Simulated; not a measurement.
# B, PBE: a self-consistent calculation at fixed positions

Program: an electronic-structure code (development build), plane waves with its own PAW datasets. The system is an isolated atom, molecule or cluster in a periodic box.

## Input

Lengths are in Å, energies in eV and positions fractional. Keys for the starting density, mixing and convergence are left out.

```yaml
crystal:
  lattice:
    - [9.657856, 0.0, 0.0]
    - [0.0, 11.592988, 0.0]
    - [0.0, 0.0, 9.527372]
  atoms:
    - { symbol: B, position: [0.679337, 0.909494, 0.599733] }
kpoints:
  mp_grid: { grid: [1, 1, 1], shift: [0.0, 0.0, 0.0] }
magnetization:
  spin_polarized: false
scf:
  occupations: { method: gaussian, width: 0.1745 }
  lower_state_search: "off"
hamiltonian:
  pseudopotentials: { kind: paw }
  xc: pbe
basis:
  ecutwfc: 420
```

## Result

- Free energy: -149.3973 eV per cell, -149.3973 eV per atom (its zero depends on the PAW datasets)
- Energy extrapolated to zero smearing: -149.3048 eV per cell
- Valence electrons: 3
- k-points at the start of the run: 1
- Spin: not polarised

Electrons near each atom are the smooth valence density's integral over a sphere (radii in Å: B 1.15). The spheres may overlap, only waves up to 11 Å⁻¹ are summed, and the values aren't ionic charges.

| Atom | Electrons |
|---|---|
| B 1 | 1.88 |

Long-wave Fourier components of the smooth valence density, as its integral over the cell times exp(-iG·r), in electrons:

| h k l | d, Å | Re | Im |
|---|---|---|---|
| 0 1 0 | 11.593 | 2.35 | 1.50 |
| 1 0 0 | 9.658 | -1.16 | 2.44 |
| 0 0 1 | 9.527 | -2.18 | 1.58 |
| 1 1 0 | 7.420 | -2.14 | 1.34 |
| 1 -1 0 | 7.420 | 0.31 | 2.50 |
| 0 1 1 | 7.361 | -2.51 | 0.15 |
| 0 1 -1 | 7.361 | -0.92 | -2.34 |
| 1 0 1 | 6.782 | -0.44 | -2.40 |
| 1 0 -1 | 6.782 | 2.14 | -1.17 |
| 1 1 1 | 5.854 | 0.86 | -2.11 |
| 1 1 -1 | 5.854 | 2.27 | 0.16 |
| 1 -1 1 | 5.854 | -1.56 | -1.67 |
| 1 -1 -1 | 5.854 | 1.10 | -2.00 |
| 0 2 0 | 5.796 | 0.95 | 2.06 |

This state isn't known to be the ground state.
